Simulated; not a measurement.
# O8Te2BaP2, r2SCAN: a self-consistent calculation at fixed positions

Program: an electronic-structure code (development build), plane waves with its own PAW datasets. The cell is a known structure type with other elements put in, at an estimated volume. It was generated, and needn't be a real material.

## Input

Lengths are in Å, energies in eV and positions fractional. Keys for the starting density, mixing and convergence are left out.

```yaml
crystal:
  lattice:
    - [2.636256, 4.566128, 0.0]
    - [-2.636256, 4.566128, 0.0]
    - [0.0, -3.044085, 8.521336]
  atoms:
    - { symbol: O, position: [0.56087, 0.24037, 0.65541] }
    - { symbol: O, position: [0.85417, 0.56087, 0.65541] }
    - { symbol: O, position: [0.24037, 0.85417, 0.65541] }
    - { symbol: O, position: [0.43913, 0.75963, 0.34459] }
    - { symbol: O, position: [0.14583, 0.43913, 0.34459] }
    - { symbol: O, position: [0.75963, 0.14583, 0.34459] }
    - { symbol: Te, position: [0.16894, 0.16894, 0.50682] }
    - { symbol: Te, position: [0.83106, 0.83106, 0.49318] }
    - { symbol: Ba, position: [0.0, 0.0, 0.0] }
    - { symbol: P, position: [0.57333, 0.57343, 0.72009] }
    - { symbol: P, position: [0.42667, 0.42657, 0.27991] }
    - { symbol: O, position: [0.63793, 0.63803, 0.91389] }
    - { symbol: O, position: [0.36207, 0.36197, 0.08611] }
kpoints:
  mp_grid: { grid: [4, 4, 2], shift: [0.0, 0.0, 0.0] }
magnetization:
  spin_polarized: false
scf:
  occupations: { method: fermi_dirac }
  lower_state_search: "off"
hamiltonian:
  pseudopotentials: { kind: paw }
  xc: r2scan
basis:
  ecutwfc: 500
```

## Result

- Free energy: -26016.7525 eV per cell, -2001.2887 eV per atom (its zero depends on the PAW datasets)
- Energy extrapolated to zero smearing: -26016.6856 eV per cell
- Valence electrons: 100
- k-points at the start of the run: 20
- Spin: not polarised

Electrons near each atom are the smooth valence density's integral over a sphere (radii in Å: O 0.95, Te 1.40, Ba 1.40, P 1.39). The spheres may overlap, only waves up to 11 Å⁻¹ are summed, and the values aren't ionic charges.

| Atom | Electrons |
|---|---|
| O 1 | 5.77 |
| O 2 | 5.77 |
| O 3 | 5.77 |
| O 4 | 5.77 |
| O 5 | 5.77 |
| O 6 | 5.77 |
| Te 7 | 14.10 |
| Te 8 | 14.10 |
| Ba 9 | 7.22 |
| P 10 | 7.04 |
| P 11 | 7.04 |
| O 12 | 5.73 |
| O 13 | 5.73 |

Long-wave Fourier components of the smooth valence density, as its integral over the cell times exp(-iG·r), in electrons:

| h k l | d, Å | Re | Im |
|---|---|---|---|
| 0 0 1 | 8.521 | -32.0 | 0.00 |
| 0 1 0 | 4.495 | 2.67 | 0.00 |
| 1 0 0 | 4.495 | 2.67 | 0.00 |
| 1 1 -1 | 4.495 | 2.67 | 0.00 |
| 0 1 -1 | 4.300 | -2.47 | 0.00 |
| 1 0 -1 | 4.300 | -2.48 | 0.00 |
| 1 1 0 | 4.300 | -2.48 | 0.00 |
| 0 0 2 | 4.261 | 17.3 | 0.00 |
| 0 1 1 | 3.715 | -15.9 | 0.00 |
| 1 0 1 | 3.715 | -15.9 | 0.00 |
| 1 1 -2 | 3.715 | -15.9 | 0.00 |
| 0 1 -2 | 3.406 | 21.3 | 0.00 |
| 1 0 -2 | 3.406 | 21.3 | 0.00 |
| 1 1 1 | 3.406 | 21.3 | 0.00 |

This state isn't known to be the ground state.
